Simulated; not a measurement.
# SbCl6Rb2, PBE: a self-consistent calculation at fixed positions

Program: an electronic-structure code (development build), plane waves with its own PAW datasets. The cell is strained, with displaced atoms. It was generated, and needn't be a real material.

## Input

Lengths are in Å, energies in eV and positions fractional. Keys for the starting density, mixing and convergence are left out.

```yaml
crystal:
  lattice:
    - [0.165409, 5.017694, 5.118941]
    - [5.021893, 0.083166, 5.201184]
    - [4.923039, 5.001083, 0.18202]
  atoms:
    - { symbol: Sb, position: [0.005779, 0.012562, 0.000779] }
    - { symbol: Cl, position: [0.756304, 0.224646, 0.251682] }
    - { symbol: Cl, position: [0.264645, 0.77238, 0.231652] }
    - { symbol: Cl, position: [0.223518, 0.778289, 0.752706] }
    - { symbol: Cl, position: [0.769078, 0.212247, 0.791849] }
    - { symbol: Cl, position: [0.243189, 0.235837, 0.750638] }
    - { symbol: Cl, position: [0.781541, 0.751236, 0.248972] }
    - { symbol: Rb, position: [0.262818, 0.252295, 0.242086] }
    - { symbol: Rb, position: [0.749953, 0.780731, 0.717349] }
kpoints:
  mp_grid: { grid: [3, 3, 3], shift: [0.0, 0.5, 0.0] }
magnetization:
  spin_polarized: false
scf:
  occupations: { method: fermi_dirac }
  lower_state_search: "off"
hamiltonian:
  pseudopotentials: { kind: paw }
  xc: pbe
basis:
  ecutwfc: 420
```

## Result

- Free energy: -19506.5096 eV per cell, -2167.3900 eV per atom (its zero depends on the PAW datasets)
- Energy extrapolated to zero smearing: -19506.4651 eV per cell
- Valence electrons: 75
- k-points at the start of the run: 14
- Spin: not polarised

Electrons near each atom are the smooth valence density's integral over a sphere (radii in Å: Sb 1.40, Cl 1.28, Rb 1.40). The spheres may overlap, only waves up to 11 Å⁻¹ are summed, and the values aren't ionic charges.

| Atom | Electrons |
|---|---|
| Sb 1 | 13.55 |
| Cl 2 | 6.34 |
| Cl 3 | 6.26 |
| Cl 4 | 6.29 |
| Cl 5 | 6.37 |
| Cl 6 | 6.30 |
| Cl 7 | 6.26 |
| Rb 8 | 7.45 |
| Rb 9 | 7.45 |

Long-wave Fourier components of the smooth valence density, as its integral over the cell times exp(-iG·r), in electrons:

| h k l | d, Å | Re | Im |
|---|---|---|---|
| 1 1 1 | 5.908 | 15.8 | -1.51 |
| 0 1 0 | 5.779 | 18.4 | -0.83 |
| 1 0 0 | 5.651 | 14.5 | -0.52 |
| 0 0 1 | 5.629 | 13.5 | -0.42 |
| 1 1 0 | 5.063 | 9.93 | 0.87 |
| 1 0 1 | 4.967 | 10.2 | 0.01 |
| 0 1 1 | 4.884 | 9.94 | -0.87 |
| 1 2 1 | 3.612 | 11.4 | -4.24 |
| 2 1 1 | 3.580 | 11.7 | 1.77 |
| 0 1 -1 | 3.512 | 11.3 | -4.24 |
| 1 1 2 | 3.505 | 11.2 | 1.04 |
| 1 -1 0 | 3.461 | 11.5 | 0.72 |
| 1 0 -1 | 3.426 | 10.9 | -2.17 |
| 2 2 1 | 3.104 | 6.34 | -1.63 |

This state isn't known to be the ground state.
